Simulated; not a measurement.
# PbF6Rb2, a composed functional: a self-consistent calculation at fixed positions

Program: an electronic-structure code (development build), plane waves with its own PAW datasets. The cell is a known structure type with other elements put in, at an estimated volume. It was generated, and needn't be a real material.

## Input

Lengths are in Å, energies in eV and positions fractional. Keys for the starting density, mixing and convergence are left out.

```yaml
crystal:
  lattice:
    - [3.12015, 5.404255, 0.0]
    - [-3.12015, 5.404255, 0.0]
    - [0.0, 0.0, 4.912703]
  atoms:
    - { symbol: Pb, position: [0.0, 0.0, 0.0] }
    - { symbol: F, position: [0.3151, 0.8425, 0.2231] }
    - { symbol: F, position: [0.8424, 0.3151, 0.2231] }
    - { symbol: F, position: [0.8425, 0.8424, 0.2231] }
    - { symbol: F, position: [0.1576, 0.1575, 0.7769] }
    - { symbol: F, position: [0.1575, 0.6849, 0.7769] }
    - { symbol: F, position: [0.6849, 0.1576, 0.7769] }
    - { symbol: Rb, position: [0.3333, 0.3334, 0.2971] }
    - { symbol: Rb, position: [0.6667, 0.6666, 0.7029] }
kpoints:
  mp_grid: { grid: [2, 2, 3], shift: [0, 0, 0] }
magnetization:
  spin_polarized: false
scf:
  occupations: { method: cold, width: 0.0287 }
hamiltonian:
  pseudopotentials: { kind: paw }
  xc: { exchange: pbe, correlation: pbe, exx: { coeff: 0.279 } }
basis:
  ecutwfc: 420
```

## Result

The hybrid ran on the mesh above. Its free energy and density were then corrected to a 4×4×4 mesh, by adding the change that a PBE run showed between the two meshes.

- Free energy: -23301.2692 eV per cell, -2589.0299 eV per atom (its zero depends on the PAW datasets)
- Valence electrons: 74
- k-points at the start of the run: 6
- Spin: not polarised

Electrons near each atom are the smooth valence density's integral over a sphere (radii in Å: Pb 1.40, F 0.96, Rb 1.40). The spheres may overlap, only waves up to 11 Å⁻¹ are summed, and the values aren't ionic charges.

| Atom | Electrons |
|---|---|
| Pb 1 | 12.46 |
| F 2 | 6.75 |
| F 3 | 6.75 |
| F 4 | 6.75 |
| F 5 | 6.75 |
| F 6 | 6.75 |
| F 7 | 6.75 |
| Rb 8 | 7.44 |
| Rb 9 | 7.44 |

Long-wave Fourier components of the smooth valence density, as its integral over the cell times exp(-iG·r), in electrons:

| h k l | d, Å | Re | Im |
|---|---|---|---|
| 0 1 0 | 5.404 | 13.4 | 0.00 |
| 1 0 0 | 5.404 | 13.4 | 0.00 |
| 1 1 0 | 5.404 | 13.4 | 0.00 |
| 0 0 1 | 4.913 | 13.2 | 0.00 |
| 0 1 1 | 3.635 | 12.0 | 0.00 |
| 0 1 -1 | 3.635 | 11.1 | 0.00 |
| 1 0 1 | 3.635 | 12.0 | 0.00 |
| 1 0 -1 | 3.635 | 11.1 | 0.00 |
| 1 1 1 | 3.635 | 11.1 | 0.00 |
| 1 1 -1 | 3.635 | 12.0 | 0.00 |
| 1 2 0 | 3.120 | 5.43 | -0.01 |
| 1 -1 0 | 3.120 | 5.43 | -0.01 |
| 2 1 0 | 3.120 | 5.43 | 0.01 |
| 0 2 0 | 2.702 | -12.4 | 0.00 |

This state isn't known to be the ground state.
